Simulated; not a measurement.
# PdHgCl6Cs2, a composed functional: a self-consistent calculation at fixed positions

Program: an electronic-structure code (development build), plane waves with its own PAW datasets. The cell is strained, with displaced atoms. It was generated, and needn't be a real material.

## Input

Lengths are in Å, energies in eV and positions fractional. Keys for the starting density, mixing and convergence are left out.

```yaml
crystal:
  lattice:
    - [-0.095277, 7.55916, -0.147698]
    - [7.498953, -0.095277, 0.079674]
    - [3.643552, 3.839992, -5.537954]
  atoms:
    - { symbol: Pd, position: [0.02189, 0.001447, 0.971131] }
    - { symbol: Hg, position: [0.518699, 0.531697, 0.974987] }
    - { symbol: Cl, position: [0.280121, 0.283489, 0.439726] }
    - { symbol: Cl, position: [0.700732, 0.720182, 0.556835] }
    - { symbol: Cs, position: [0.761892, 0.251603, 0.494716] }
    - { symbol: Cs, position: [0.267794, 0.75361, 0.503047] }
    - { symbol: Cl, position: [0.219912, 0.217121, 0.993052] }
    - { symbol: Cl, position: [0.236454, 0.773699, 0.980327] }
    - { symbol: Cl, position: [0.780776, 0.802135, 0.980757] }
    - { symbol: Cl, position: [0.786347, 0.221985, 0.987691] }
kpoints:
  mp_grid: { grid: [2, 2, 2], shift: [0, 0, 0] }
magnetization:
  spin_polarized: false
scf:
  occupations: { method: methfessel_paxton, width: 0.0141 }
hamiltonian:
  pseudopotentials: { kind: paw }
  xc:
    exchange: pbe
    correlation: pbe
    exx: { coeff: 0.164, omega: 0.166 }
basis:
  ecutwfc: 420
```

## Result

The hybrid ran on the mesh above. Its free energy and density were then corrected to a 3×3×4 mesh, by adding the change that a PBE run showed between the two meshes.

- Free energy: -38629.5442 eV per cell, -3862.9544 eV per atom (its zero depends on the PAW datasets)
- Valence electrons: 98
- k-points at the start of the run: 8
- Spin: not polarised

Electrons near each atom are the smooth valence density's integral over a sphere (radii in Å: Pd 1.40, Hg 1.40, Cl 1.28, Cs 1.40). The spheres may overlap, only waves up to 11 Å⁻¹ are summed, and the values aren't ionic charges.

| Atom | Electrons |
|---|---|
| Pd 1 | 17.28 |
| Hg 2 | 18.47 |
| Cl 3 | 6.16 |
| Cl 4 | 6.24 |
| Cs 5 | 6.68 |
| Cs 6 | 6.68 |
| Cl 7 | 6.25 |
| Cl 8 | 6.23 |
| Cl 9 | 6.28 |
| Cl 10 | 6.19 |

Long-wave Fourier components of the smooth valence density, as its integral over the cell times exp(-iG·r), in electrons:

| h k l | d, Å | Re | Im |
|---|---|---|---|
| 1 0 1 | 6.342 | 1.65 | 0.08 |
| 0 1 0 | 6.254 | 1.66 | 3.12 |
| 0 1 1 | 6.136 | 0.19 | 3.70 |
| 1 0 0 | 6.117 | -0.59 | -0.47 |
| 0 0 1 | 5.500 | 31.9 | 7.35 |
| 1 -1 0 | 5.387 | 31.8 | 2.75 |
| 1 1 1 | 5.256 | 32.1 | 0.04 |
| 1 -1 1 | 3.933 | 28.5 | 4.02 |
| 1 1 2 | 3.824 | 28.2 | 1.82 |
| 2 0 1 | 3.776 | 28.0 | -3.08 |
| 1 1 0 | 3.776 | 28.4 | -7.84 |
| 1 -1 -1 | 3.770 | 28.0 | -5.02 |
| 0 2 1 | 3.748 | 28.2 | -2.44 |
| 1 0 2 | 3.350 | 4.77 | 0.84 |

This state isn't known to be the ground state.
